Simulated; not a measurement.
# Au2Se8Cu2, r2SCAN: a self-consistent calculation at fixed positions

Program: an electronic-structure code (development build), plane waves with its own PAW datasets. The cell is strained, with displaced atoms. It was generated, and needn't be a real material.

## Input

Lengths are in Å, energies in eV and positions fractional. Keys for the starting density, mixing and convergence are left out.

```yaml
crystal:
  lattice:
    - [4.338488, -0.018331, 0.018037]
    - [-0.031615, 7.572957, 0.029752]
    - [-0.438898, 0.0343, 8.16511]
  atoms:
    - { symbol: Au, position: [0.513409, 0.980329, 0.000315] }
    - { symbol: Au, position: [0.472038, 0.491116, 0.998444] }
    - { symbol: Se, position: [0.060523, 0.255344, 0.623825] }
    - { symbol: Se, position: [0.885966, 0.743698, 0.359823] }
    - { symbol: Se, position: [0.446197, 0.003596, 0.71719] }
    - { symbol: Se, position: [0.625103, 0.495642, 0.312168] }
    - { symbol: Se, position: [0.574511, 0.998619, 0.31547] }
    - { symbol: Se, position: [0.43863, 0.50313, 0.689604] }
    - { symbol: Cu, position: [0.969411, 0.245684, 0.347983] }
    - { symbol: Cu, position: [0.021675, 0.762709, 0.680813] }
    - { symbol: Se, position: [0.174902, 0.247428, 0.075527] }
    - { symbol: Se, position: [0.893459, 0.728376, 0.964525] }
kpoints:
  mp_grid: { grid: [4, 3, 3], shift: [0.5, 0.0, 0.5] }
magnetization:
  spin_polarized: false
scf:
  occupations: { method: methfessel_paxton, width: 0.1238 }
  lower_state_search: "off"
hamiltonian:
  pseudopotentials: { kind: paw }
  xc: r2scan
basis:
  ecutwfc: 500
```

## Result

- Free energy: -83414.4901 eV per cell, -6951.2075 eV per atom (its zero depends on the PAW datasets)
- Energy extrapolated to zero smearing: -83414.4908 eV per cell
- Valence electrons: 204
- k-points at the start of the run: 18
- Spin: not polarised

Electrons near each atom are the smooth valence density's integral over a sphere (radii in Å: Au 1.40, Se 1.40, Cu 1.40). The spheres may overlap, only waves up to 11 Å⁻¹ are summed, and the values aren't ionic charges.

| Atom | Electrons |
|---|---|
| Au 1 | 17.97 |
| Au 2 | 17.97 |
| Se 3 | 14.92 |
| Se 4 | 15.17 |
| Se 5 | 15.06 |
| Se 6 | 15.14 |
| Se 7 | 15.02 |
| Se 8 | 14.93 |
| Cu 9 | 18.65 |
| Cu 10 | 18.34 |
| Se 11 | 15.14 |
| Se 12 | 15.01 |

Long-wave Fourier components of the smooth valence density, as its integral over the cell times exp(-iG·r), in electrons:

| h k l | d, Å | Re | Im |
|---|---|---|---|
| 0 0 1 | 8.167 | 4.56 | -1.75 |
| 0 1 0 | 7.573 | -1.02 | 0.64 |
| 0 1 1 | 5.575 | -18.8 | 7.07 |
| 0 1 -1 | 5.531 | 19.1 | 4.95 |
| 1 0 0 | 4.333 | -3.82 | 5.57 |
| 0 0 2 | 4.083 | -9.00 | 2.48 |
| 1 0 -1 | 3.909 | -57.5 | -7.32 |
| 0 2 0 | 3.786 | -4.11 | 2.60 |
| 1 -1 0 | 3.774 | 23.0 | -1.66 |
| 1 0 1 | 3.752 | 0.28 | -11.1 |
| 1 1 0 | 3.748 | -28.6 | 0.66 |
| 0 1 2 | 3.606 | -15.9 | -0.46 |
| 0 1 -2 | 3.582 | 7.39 | -4.47 |
| 1 -1 -1 | 3.489 | -3.86 | -1.51 |

This state isn't known to be the ground state.
